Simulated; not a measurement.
# O, a composed functional: a self-consistent calculation at fixed positions

Program: an electronic-structure code (development build), plane waves with its own PAW datasets. The system is an isolated atom, molecule or cluster in a periodic box.

## Input

Lengths are in Å, energies in eV and positions fractional. Keys for the starting density, mixing and convergence are left out.

```yaml
crystal:
  lattice:
    - [9.545678, 0.0, 0.0]
    - [0.0, 11.634786, 0.0]
    - [0.0, 0.0, 10.417731]
  atoms:
    - { symbol: O, position: [0.962158, 0.465591, 0.607716] }
kpoints:
  mp_grid: { grid: [1, 1, 1], shift: [0.0, 0.0, 0.0] }
magnetization:
  spin_polarized: false
scf:
  occupations: { method: fermi_dirac }
  lower_state_search: "off"
hamiltonian:
  pseudopotentials: { kind: paw }
  xc: { exchange: { b88: 0.19, rpbe: 0.81 }, correlation: pbe }
basis:
  ecutwfc: 420
```

## Result

- Free energy: -562.3101 eV per cell, -562.3101 eV per atom (its zero depends on the PAW datasets)
- Energy extrapolated to zero smearing: -562.1192 eV per cell
- Valence electrons: 6
- k-points at the start of the run: 1
- Spin: not polarised

Electrons near each atom are the smooth valence density's integral over a sphere (radii in Å: O 0.95). The spheres may overlap, only waves up to 11 Å⁻¹ are summed, and the values aren't ionic charges.

| Atom | Electrons |
|---|---|
| O 1 | 5.00 |

Long-wave Fourier components of the smooth valence density, as its integral over the cell times exp(-iG·r), in electrons:

| h k l | d, Å | Re | Im |
|---|---|---|---|
| 0 1 0 | 11.635 | -5.71 | -1.25 |
| 0 0 1 | 10.418 | -4.53 | 3.64 |
| 1 0 0 | 9.546 | 5.61 | 1.36 |
| 0 1 1 | 7.761 | 5.07 | -2.51 |
| 0 1 -1 | 7.761 | 3.55 | 4.41 |
| 1 1 0 | 7.380 | -5.05 | -2.47 |
| 1 -1 0 | 7.380 | -5.62 | -0.12 |
| 1 0 1 | 7.038 | -5.06 | 2.37 |
| 1 0 -1 | 7.038 | -3.41 | -4.43 |
| 1 1 1 | 6.022 | 5.31 | -1.20 |
| 1 1 -1 | 6.022 | 2.32 | 4.93 |
| 1 -1 1 | 6.022 | 4.32 | -3.32 |
| 1 -1 -1 | 6.022 | 4.17 | 3.50 |
| 0 2 0 | 5.817 | 4.91 | 2.27 |

This state isn't known to be the ground state.
